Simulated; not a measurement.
# ZnGeIn2, a composed functional: a self-consistent calculation at fixed positions

Program: an electronic-structure code (development build), plane waves with its own PAW datasets. The cell is a known structure type with other elements put in, at an estimated volume, with no exact symmetry. It was generated, and needn't be a real material.

## Input

Lengths are in Å, energies in eV and positions fractional. Keys for the starting density, mixing and convergence are left out.

```yaml
crystal:
  lattice:
    - [0.03869727, 3.46399669, 3.523449]
    - [3.5386787, -0.02799508, 3.59014135]
    - [3.4925875, 3.48459784, 0.01809612]
  atoms:
    - { symbol: Zn, position: [0.786699, 0.731636, 0.727836] }
    - { symbol: Ge, position: [0.509671, 0.468347, 0.459221] }
    - { symbol: In, position: [0.038278, 0.989932, 0.988347] }
    - { symbol: In, position: [0.239518, 0.226305, 0.264743] }
kpoints:
  mp_grid: { grid: [5, 5, 5], shift: [0.0, 0.5, 0.5] }
magnetization:
  spin_polarized: false
scf:
  occupations: { method: fermi_dirac }
  lower_state_search: "off"
hamiltonian:
  pseudopotentials: { kind: paw }
  xc: { exchange: pbe, correlation: lyp }
basis:
  ecutwfc: 420
```

## Result

- Free energy: -18801.8827 eV per cell, -4700.4707 eV per atom (its zero depends on the PAW datasets)
- Energy extrapolated to zero smearing: -18801.8547 eV per cell
- Valence electrons: 52
- k-points at the start of the run: 63
- Spin: not polarised

Electrons near each atom are the smooth valence density's integral over a sphere (radii in Å: Zn 1.40, Ge 1.40, In 1.40). The spheres may overlap, only waves up to 11 Å⁻¹ are summed, and the values aren't ionic charges.

| Atom | Electrons |
|---|---|
| Zn 1 | 11.09 |
| Ge 2 | 12.72 |
| In 3 | 11.49 |
| In 4 | 11.51 |

Long-wave Fourier components of the smooth valence density, as its integral over the cell times exp(-iG·r), in electrons:

| h k l | d, Å | Re | Im |
|---|---|---|---|
| 0 1 0 | 4.107 | -1.30 | -1.29 |
| 1 1 1 | 4.064 | -1.90 | -5.65 |
| 0 0 1 | 4.037 | -3.66 | -1.87 |
| 1 0 0 | 4.005 | 0.76 | -1.44 |
| 1 1 0 | 3.547 | 1.39 | -0.85 |
| 0 1 1 | 3.495 | 0.51 | 2.99 |
| 1 0 1 | 3.488 | 1.07 | 1.68 |
| 1 2 1 | 2.520 | 27.2 | 7.34 |
| 0 1 -1 | 2.504 | 28.6 | 0.77 |
| 1 -1 0 | 2.471 | 27.4 | -7.10 |
| 2 1 1 | 2.470 | 27.3 | 0.34 |
| 1 1 2 | 2.467 | 26.5 | 6.37 |
| 1 0 -1 | 2.460 | 27.0 | -6.28 |
| 1 2 0 | 2.156 | -3.94 | -5.03 |

This state isn't known to be the ground state.
